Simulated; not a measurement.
# H4PtO2, a composed functional: a self-consistent calculation at fixed positions

Program: an electronic-structure code (development build), plane waves with its own PAW datasets. The cell is a known structure type with other elements put in, at an estimated volume. It was generated, and needn't be a real material.

## Input

Lengths are in Å, energies in eV and positions fractional. Keys for the starting density, mixing and convergence are left out.

```yaml
crystal:
  lattice:
    - [-2.325999, 2.325999, 3.001289]
    - [2.325999, -2.325999, 3.001289]
    - [2.325999, 2.325999, -3.001289]
  atoms:
    - { symbol: H, position: [0.214, 0.214, 0.428] }
    - { symbol: H, position: [0.214, 0.786, 0.0] }
    - { symbol: H, position: [0.786, 0.786, 0.572] }
    - { symbol: H, position: [0.786, 0.214, 0.0] }
    - { symbol: Pt, position: [0.0, 0.0, 0.0] }
    - { symbol: O, position: [0.75, 0.25, 0.5] }
    - { symbol: O, position: [0.25, 0.75, 0.5] }
kpoints:
  mp_grid: { grid: [5, 5, 6], shift: [0.0, 0.0, 0.0] }
magnetization:
  spin_polarized: false
scf:
  occupations: { method: fermi_dirac }
  lower_state_search: "off"
hamiltonian:
  pseudopotentials: { kind: paw }
  xc: { exchange: r2scan, correlation: pbe }
basis:
  ecutwfc: 500
```

## Result

- Free energy: -13719.4723 eV per cell, -1959.9246 eV per atom (its zero depends on the PAW datasets)
- Energy extrapolated to zero smearing: -13719.4255 eV per cell
- Valence electrons: 34
- k-points at the start of the run: 48
- Spin: not polarised

Electrons near each atom are the smooth valence density's integral over a sphere (radii in Å: H 0.66, Pt 1.40, O 0.95). The spheres may overlap, only waves up to 11 Å⁻¹ are summed, and the values aren't ionic charges.

| Atom | Electrons |
|---|---|
| H 1 | 0.77 |
| H 2 | 0.77 |
| H 3 | 0.77 |
| H 4 | 0.77 |
| Pt 5 | 17.75 |
| O 6 | 5.24 |
| O 7 | 5.24 |

Long-wave Fourier components of the smooth valence density, as its integral over the cell times exp(-iG·r), in electrons:

| h k l | d, Å | Re | Im |
|---|---|---|---|
| 0 1 0 | 3.677 | 13.3 | 0.00 |
| 0 1 -1 | 3.677 | 13.3 | 0.00 |
| 1 0 0 | 3.677 | 13.3 | 0.00 |
| 1 0 -1 | 3.677 | 13.3 | 0.00 |
| 0 0 1 | 3.289 | 2.51 | 0.00 |
| 1 -1 0 | 3.289 | 2.51 | 0.00 |
| 1 1 -1 | 3.001 | 4.57 | 0.00 |
| 1 -1 1 | 2.326 | 13.3 | 0.00 |
| 1 -1 -1 | 2.326 | 13.3 | 0.00 |
| 0 2 -1 | 2.217 | 14.4 | 0.00 |
| 1 1 0 | 2.217 | 14.4 | 0.00 |
| 1 1 -2 | 2.217 | 14.4 | 0.00 |
| 2 0 -1 | 2.217 | 14.4 | 0.00 |
| 0 1 1 | 1.966 | 5.85 | 0.00 |

This state isn't known to be the ground state.
